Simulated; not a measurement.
# Cd6Sc2, r2SCANh: a self-consistent calculation at fixed positions

Program: an electronic-structure code (development build), plane waves with its own PAW datasets. The cell is a known structure type with other elements put in, at an estimated volume. It was generated, and needn't be a real material.

## Input

Lengths are in Å, energies in eV and positions fractional. Keys for the starting density, mixing and convergence are left out.

```yaml
crystal:
  lattice:
    - [6.263188, 0.0, 0.0]
    - [-3.131594, 5.424084, 0.0]
    - [0.0, 0.0, 4.682886]
  atoms:
    - { symbol: Cd, position: [0.833, 0.666, 0.25] }
    - { symbol: Cd, position: [0.167, 0.833, 0.75] }
    - { symbol: Cd, position: [0.334, 0.167, 0.25] }
    - { symbol: Cd, position: [0.167, 0.334, 0.75] }
    - { symbol: Cd, position: [0.833, 0.167, 0.25] }
    - { symbol: Cd, position: [0.666, 0.833, 0.75] }
    - { symbol: Sc, position: [0.3333, 0.6667, 0.25] }
    - { symbol: Sc, position: [0.6666, 0.3333, 0.75] }
kpoints:
  mp_grid: { grid: [2, 2, 3], shift: [0, 0, 0] }
magnetization:
  spin_polarized: false
scf:
  occupations: { method: fermi_dirac }
hamiltonian:
  pseudopotentials: { kind: paw }
  xc: r2scanh
basis:
  ecutwfc: 500
```

## Result

The hybrid ran on the mesh above. Its free energy and density were then corrected to a 4×4×4 mesh, by adding the change that an r2SCAN run showed between the two meshes.

- Free energy: -53890.6389 eV per cell, -6736.3299 eV per atom (its zero depends on the PAW datasets)
- Valence electrons: 142
- k-points at the start of the run: 6
- Spin: not polarised

Electrons near each atom are the smooth valence density's integral over a sphere (radii in Å: Cd 1.40, Sc 1.40). The spheres may overlap, only waves up to 11 Å⁻¹ are summed, and the values aren't ionic charges.

| Atom | Electrons |
|---|---|
| Cd 1 | 18.89 |
| Cd 2 | 18.89 |
| Cd 3 | 18.89 |
| Cd 4 | 18.89 |
| Cd 5 | 18.89 |
| Cd 6 | 18.89 |
| Sc 7 | 9.46 |
| Sc 8 | 9.46 |

Long-wave Fourier components of the smooth valence density, as its integral over the cell times exp(-iG·r), in electrons:

| h k l | d, Å | Re | Im |
|---|---|---|---|
| 0 1 0 | 5.424 | 8.23 | 0.00 |
| 1 0 0 | 5.424 | 8.22 | 0.00 |
| 1 -1 0 | 5.424 | 8.22 | 0.00 |
| 0 1 1 | 3.545 | -13.6 | 0.00 |
| 0 1 -1 | 3.545 | 13.6 | 0.00 |
| 1 0 1 | 3.545 | 13.6 | 0.00 |
| 1 0 -1 | 3.545 | -13.6 | 0.00 |
| 1 -1 1 | 3.545 | -13.6 | 0.00 |
| 1 -1 -1 | 3.545 | 13.6 | 0.00 |
| 1 1 0 | 3.132 | -14.9 | 0.00 |
| 1 -2 0 | 3.132 | -14.9 | 0.00 |
| 2 -1 0 | 3.132 | -14.9 | 0.01 |
| 0 2 0 | 2.712 | -43.1 | 0.00 |
| 2 0 0 | 2.712 | -43.2 | 0.00 |

This state isn't known to be the ground state.
